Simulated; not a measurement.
# NLu, a composed functional: a self-consistent calculation at fixed positions

Program: an electronic-structure code (development build), plane waves with its own PAW datasets. The cell is a known structure type with other elements put in, at an estimated volume. It was generated, and needn't be a real material.

## Input

Lengths are in Å, energies in eV and positions fractional. Keys for the starting density, mixing and convergence are left out.

```yaml
crystal:
  lattice:
    - [0.0, 2.429931, 2.429931]
    - [2.429931, 0.0, 2.429931]
    - [2.429931, 2.429931, 0.0]
  atoms:
    - { symbol: "N", position: [0.5, 0.5, 0.5] }
    - { symbol: Lu, position: [0.0, 0.0, 0.0] }
kpoints:
  mp_grid: { grid: [4, 4, 4], shift: [0, 0, 0] }
magnetization:
  spin_polarized: false
scf:
  occupations: { method: fermi_dirac }
hamiltonian:
  pseudopotentials: { kind: paw }
  xc:
    exchange: pbe
    correlation: pbe
    exx: { coeff: 0.165, omega: 0.162 }
basis:
  ecutwfc: 420
```

## Result

The hybrid ran on the mesh above. Its free energy and density were then corrected to a 6×6×6 mesh, by adding the change that a PBE run showed between the two meshes.

- Free energy: -15119.7439 eV per cell, -7559.8719 eV per atom (its zero depends on the PAW datasets)
- Valence electrons: 30
- k-points at the start of the run: 8
- Spin: not polarised

Electrons near each atom are the smooth valence density's integral over a sphere (radii in Å: N 1.02, Lu 1.40). The spheres may overlap, only waves up to 11 Å⁻¹ are summed, and the values aren't ionic charges.

| Atom | Electrons |
|---|---|
| N 1 | 4.85 |
| Lu 2 | 22.97 |

Long-wave Fourier components of the smooth valence density, as its integral over the cell times exp(-iG·r), in electrons:

| h k l | d, Å | Re | Im |
|---|---|---|---|
| 1 1 1 | 2.806 | 13.2 | 0.00 |
| 0 0 1 | 2.806 | 13.2 | 0.00 |
| 0 1 0 | 2.806 | 13.2 | 0.00 |
| 1 0 0 | 2.806 | 13.2 | 0.00 |
| 0 1 1 | 2.430 | 17.8 | 0.00 |
| 1 0 1 | 2.430 | 17.8 | 0.00 |
| 1 1 0 | 2.430 | 17.8 | 0.00 |
| 1 2 1 | 1.718 | 11.9 | 0.00 |
| 2 1 1 | 1.718 | 11.9 | 0.00 |
| 0 1 -1 | 1.718 | 11.9 | 0.00 |
| 1 0 -1 | 1.718 | 11.9 | 0.00 |
| 1 1 2 | 1.718 | 11.9 | 0.00 |
| 1 -1 0 | 1.718 | 11.9 | 0.00 |
| 0 1 2 | 1.465 | 7.37 | 0.00 |

This state isn't known to be the ground state.
